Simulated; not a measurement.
# ReAg2Cl6, PBEsol: a self-consistent calculation at fixed positions

Program: an electronic-structure code (development build), plane waves with its own PAW datasets. The cell is a slab in vacuum. It was generated, and needn't be a real material.

## Input

Lengths are in Å, energies in eV and positions fractional. Keys for the starting density, mixing and convergence are left out.

```yaml
crystal:
  lattice:
    - [6.673453, 0.0, 0.0]
    - [-3.361268, 6.010803, 0.0]
    - [0.0, 0.0, 12.950699]
  atoms:
    - { symbol: Re, position: [0.336432, 0.66365, 0.212336] }
    - { symbol: Ag, position: [0.671509, 0.34141, 0.087289] }
    - { symbol: Ag, position: [0.979492, 0.948815, 0.3301] }
    - { symbol: Cl, position: [0.074585, 0.356718, 0.105721] }
    - { symbol: Cl, position: [0.097231, 0.516594, 0.361295] }
    - { symbol: Cl, position: [0.537444, 0.435942, 0.273676] }
    - { symbol: Cl, position: [0.597133, 0.970264, 0.312858] }
    - { symbol: Cl, position: [0.596921, 0.786272, 0.074684] }
    - { symbol: Cl, position: [0.151404, 0.862554, 0.157951] }
kpoints:
  mp_grid: { grid: [3, 3, 1], shift: [0.5, 0.0, 0.0] }
magnetization:
  spin_polarized: false
scf:
  occupations: { method: cold, width: 0.0248 }
  lower_state_search: "off"
hamiltonian:
  pseudopotentials: { kind: paw }
  xc: pbesol
basis:
  ecutwfc: 420
```

## Result

- Free energy: -32148.3778 eV per cell, -3572.0420 eV per atom (its zero depends on the PAW datasets)
- Energy extrapolated to zero smearing: -32148.3772 eV per cell
- Valence electrons: 95
- k-points at the start of the run: 5
- Spin: not polarised

Electrons near each atom are the smooth valence density's integral over a sphere (radii in Å: Re 1.40, Ag 1.40, Cl 1.28). The spheres may overlap, only waves up to 11 Å⁻¹ are summed, and the values aren't ionic charges.

| Atom | Electrons |
|---|---|
| Re 1 | 13.48 |
| Ag 2 | 17.73 |
| Ag 3 | 17.74 |
| Cl 4 | 6.18 |
| Cl 5 | 6.16 |
| Cl 6 | 6.10 |
| Cl 7 | 6.19 |
| Cl 8 | 6.18 |
| Cl 9 | 6.19 |

Long-wave Fourier components of the smooth valence density, as its integral over the cell times exp(-iG·r), in electrons:

| h k l | d, Å | Re | Im |
|---|---|---|---|
| 0 0 1 | 12.951 | 17.3 | -70.8 |
| 0 0 2 | 6.475 | -21.3 | -10.9 |
| 0 1 0 | 6.011 | -3.76 | 6.95 |
| 1 -1 0 | 5.845 | -2.34 | 2.16 |
| 1 0 0 | 5.825 | 0.38 | 3.60 |
| 0 1 1 | 5.452 | -3.94 | -8.54 |
| 0 1 -1 | 5.452 | -23.9 | -8.47 |
| 1 -1 1 | 5.327 | -7.82 | -5.75 |
| 1 -1 -1 | 5.327 | -15.2 | -4.25 |
| 1 0 1 | 5.312 | -17.2 | 6.11 |
| 1 0 -1 | 5.312 | -11.9 | 9.63 |
| 0 1 2 | 4.405 | -14.6 | 3.48 |
| 0 1 -2 | 4.405 | 2.12 | -33.8 |
| 1 -1 2 | 4.339 | -11.4 | 9.41 |

This state isn't known to be the ground state.
